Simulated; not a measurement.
# Tb2Pb6, PBE +U: a self-consistent calculation at fixed positions

Program: an electronic-structure code (development build), plane waves with its own PAW datasets. The cell matches entry 1522522 of the Crystallography Open Database, at 1.030 times its volume per atom.

## Input

Lengths are in Å, energies in eV and positions fractional. Keys for the starting density, mixing and convergence are left out.

```yaml
crystal:
  lattice:
    - [4.86186474, 0.0, 4.86186474]
    - [0.0, 4.86186474, 0.0]
    - [4.86186474, 0.0, -4.86186474]
  atoms:
    - { symbol: Tb, position: [0.0, 0.0, 0.0], spin: 6.0 }
    - { symbol: Tb, position: [0.5, 0.0, 0.5], spin: -6.0 }
    - { symbol: Pb, position: [0.25, 0.5, 0.75] }
    - { symbol: Pb, position: [0.75, 0.5, 0.25] }
    - { symbol: Pb, position: [0.0, 0.0, 0.5] }
    - { symbol: Pb, position: [0.5, 0.0, 0.0] }
    - { symbol: Pb, position: [0.25, 0.5, 0.25] }
    - { symbol: Pb, position: [0.75, 0.5, 0.75] }
kpoints:
  mp_grid: { grid: [3, 4, 3], shift: [0.5, 0.0, 0.5] }
magnetization:
  spin_polarized: true
scf:
  occupations: { method: fermi_dirac, width: 0.0586 }
hamiltonian:
  pseudopotentials: { kind: paw }
  xc: pbe
  hubbard:
    projectors: all-electron-ortho-atomic
    sites: [{ species: Tb, l: f, u: 3.88, j: 0.72 }]
basis:
  ecutwfc: 420
```

## Result

- Free energy: -91327.7662 eV per cell, -11415.9708 eV per atom (its zero depends on the PAW datasets)
- Energy extrapolated to zero smearing: -91327.7205 eV per cell
- Valence electrons: 122
- k-points at the start of the run: 19 (the crystal's symmetry wasn't imposed)
- Spin: collinear
- Total spin moment of the cell: about 0.0 μB

Electrons near each atom are the smooth valence density's integral over a sphere (radii in Å: Tb 1.40, Pb 1.40). The spheres may overlap, only waves up to 11 Å⁻¹ are summed, and the values aren't ionic charges. The spin moments are the program's own, from other spheres that don't overlap.

| Atom | Electrons | Spin moment, μB |
|---|---|---|
| Tb 1 | 16.69 | 5.88 |
| Tb 2 | 16.69 | -5.88 |
| Pb 3 | 12.06 | 0.00 |
| Pb 4 | 12.06 | 0.00 |
| Pb 5 | 12.07 | 0.00 |
| Pb 6 | 12.07 | 0.00 |
| Pb 7 | 12.06 | 0.00 |
| Pb 8 | 12.06 | 0.00 |

Long-wave Fourier components of the smooth valence density, as its integral over the cell times exp(-iG·r), in electrons:

| h k l | d, Å | Re | Im |
|---|---|---|---|
| 0 1 0 | 4.862 | 8.84 | 0.00 |
| 1 0 1 | 4.862 | 8.78 | 0.00 |
| 1 0 -1 | 4.862 | 8.79 | 0.00 |
| 0 0 2 | 3.438 | 8.19 | 0.00 |
| 1 1 1 | 3.438 | 8.17 | 0.00 |
| 1 1 -1 | 3.438 | 8.16 | 0.00 |
| 1 -1 1 | 3.438 | 8.17 | 0.00 |
| 1 -1 -1 | 3.438 | 8.16 | 0.00 |
| 2 0 0 | 3.438 | 8.19 | 0.00 |
| 0 1 2 | 2.807 | 63.4 | 0.00 |
| 0 1 -2 | 2.807 | 63.4 | 0.00 |
| 2 1 0 | 2.807 | 63.4 | 0.00 |
| 2 -1 0 | 2.807 | 63.4 | 0.00 |
| 0 2 0 | 2.431 | 53.8 | 0.00 |

A later search on this cell and these settings reached a lower state, so the state above isn't the ground state. An open f shell has many self-consistent states, and a run often ends in a higher one.
